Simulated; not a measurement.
# NdF3V, a composed functional +U: a self-consistent calculation at fixed positions

Program: an electronic-structure code (development build), plane waves with its own PAW datasets. The cell is a known structure type with other elements put in, at an estimated volume. It was generated, and needn't be a real material.

## Input

Lengths are in Å, energies in eV and positions fractional. Keys for the starting density, mixing and convergence are left out.

```yaml
crystal:
  lattice:
    - [4.096948, 0.0, 0.0]
    - [0.0, 4.096948, 0.0]
    - [0.0, 0.0, 4.096948]
  atoms:
    - { symbol: Nd, position: [0.0, 0.0, 0.0] }
    - { symbol: F, position: [0.5, 0.5, 0.0] }
    - { symbol: F, position: [0.0, 0.5, 0.5] }
    - { symbol: F, position: [0.5, 0.0, 0.5] }
    - { symbol: V, position: [0.5, 0.5, 0.5] }
kpoints:
  mp_grid: { grid: [5, 5, 5], shift: [0.5, 0.5, 0.5] }
magnetization:
  spin_polarized: false
scf:
  occupations: { method: fermi_dirac }
hamiltonian:
  pseudopotentials: { kind: paw }
  xc: { exchange: slater, correlation: vwn5 }
  hubbard:
    projectors: all-electron-ortho-atomic
    sites:
      - { species: Nd, l: f, u_eff: 5.78 }
      - { species: V, l: d, u_eff: 5.28 }
basis:
  ecutwfc: 420
```

## Result

- Free energy: -12381.1913 eV per cell, -2476.2383 eV per atom (its zero depends on the PAW datasets)
- Energy extrapolated to zero smearing: -12381.1563 eV per cell
- Valence electrons: 48
- k-points at the start of the run: 63 (the crystal's symmetry wasn't imposed)
- Spin: not polarised

Electrons near each atom are the smooth valence density's integral over a sphere (radii in Å: Nd 1.40, F 0.96, V 1.40). The spheres may overlap, only waves up to 11 Å⁻¹ are summed, and the values aren't ionic charges.

| Atom | Electrons |
|---|---|
| Nd 1 | 11.59 |
| F 2 | 6.73 |
| F 3 | 6.73 |
| F 4 | 6.73 |
| V 5 | 12.72 |

Eigenvalues of the Hubbard occupation matrices (for one spin):

- Nd 1 4f: 0.00 0.00 0.00 0.00 0.01 0.99 0.99
- V 5 3d: 0.04 0.08 0.08 0.86 0.90

Long-wave Fourier components of the smooth valence density, as its integral over the cell times exp(-iG·r), in electrons:

| h k l | d, Å | Re | Im |
|---|---|---|---|
| 0 0 1 | 4.097 | -7.19 | 0.00 |
| 0 1 0 | 4.097 | -7.21 | 0.00 |
| 1 0 0 | 4.097 | -7.21 | 0.00 |
| 0 1 1 | 2.897 | 9.30 | 0.00 |
| 0 1 -1 | 2.897 | 9.55 | 0.00 |
| 1 0 1 | 2.897 | 9.55 | 0.00 |
| 1 0 -1 | 2.897 | 9.30 | 0.00 |
| 1 1 0 | 2.897 | 9.28 | 0.00 |
| 1 -1 0 | 2.897 | 9.50 | 0.00 |
| 1 1 1 | 2.365 | 11.8 | 0.00 |
| 1 1 -1 | 2.365 | 11.8 | 0.00 |
| 1 -1 1 | 2.365 | 11.7 | 0.00 |
| 1 -1 -1 | 2.365 | 11.8 | 0.00 |
| 0 0 2 | 2.049 | 21.8 | 0.00 |

This state isn't known to be the ground state.
